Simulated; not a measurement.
# Ce2P4, a composed functional: a self-consistent calculation at fixed positions

Program: an electronic-structure code (development build), plane waves with its own PAW datasets. The cell is a known structure type with other elements put in, at an estimated volume. It was generated, and needn't be a real material.

## Input

Lengths are in Å, energies in eV and positions fractional. Keys for the starting density, mixing and convergence are left out.

```yaml
crystal:
  lattice:
    - [5.72926, 0.0, 0.0]
    - [0.0, 5.72926, 0.0]
    - [0.0, 0.0, 3.816746]
  atoms:
    - { symbol: Ce, position: [0.0, 0.0, 0.0] }
    - { symbol: Ce, position: [0.5, 0.5, 0.5] }
    - { symbol: P, position: [0.3035, 0.3035, 0.0] }
    - { symbol: P, position: [0.1965, 0.8035, 0.5] }
    - { symbol: P, position: [0.6965, 0.6965, 0.0] }
    - { symbol: P, position: [0.8035, 0.1965, 0.5] }
kpoints:
  mp_grid: { grid: [3, 3, 5], shift: [0.0, 0.0, 0.5] }
magnetization:
  spin_polarized: false
scf:
  occupations: { method: fermi_dirac }
  lower_state_search: "off"
hamiltonian:
  pseudopotentials: { kind: paw }
  xc:
    exchange: { pbe: { weight: 1.0, kappa: 1.176, mu: 0.2244 } }
    correlation: { pbe: { weight: 1.0, beta: 0.0504 } }
basis:
  ecutwfc: 420
```

## Result

- Free energy: -16229.6093 eV per cell, -2704.9349 eV per atom (its zero depends on the PAW datasets)
- Energy extrapolated to zero smearing: -16229.4836 eV per cell
- Valence electrons: 44
- k-points at the start of the run: 9
- Spin: not polarised

Electrons near each atom are the smooth valence density's integral over a sphere (radii in Å: Ce 1.40, P 1.39). The spheres may overlap, only waves up to 11 Å⁻¹ are summed, and the values aren't ionic charges.

| Atom | Electrons |
|---|---|
| Ce 1 | 10.06 |
| Ce 2 | 10.06 |
| P 3 | 4.77 |
| P 4 | 4.77 |
| P 5 | 4.77 |
| P 6 | 4.77 |

Long-wave Fourier components of the smooth valence density, as its integral over the cell times exp(-iG·r), in electrons:

| h k l | d, Å | Re | Im |
|---|---|---|---|
| 1 1 0 | 4.051 | 15.1 | 0.00 |
| 1 -1 0 | 4.051 | 15.1 | 0.00 |
| 0 1 1 | 3.176 | 7.37 | 0.00 |
| 0 1 -1 | 3.176 | 7.37 | 0.00 |
| 1 0 1 | 3.176 | 7.37 | 0.00 |
| 1 0 -1 | 3.176 | 7.37 | 0.00 |
| 0 2 0 | 2.865 | 3.48 | 0.00 |
| 2 0 0 | 2.865 | 3.48 | 0.00 |
| 1 1 1 | 2.778 | -5.31 | 0.00 |
| 1 1 -1 | 2.778 | -5.31 | 0.00 |
| 1 -1 1 | 2.778 | 5.31 | 0.00 |
| 1 -1 -1 | 2.778 | 5.31 | 0.00 |
| 1 2 0 | 2.562 | 2.73 | 0.00 |
| 1 -2 0 | 2.562 | -2.73 | 0.00 |

This state isn't known to be the ground state.
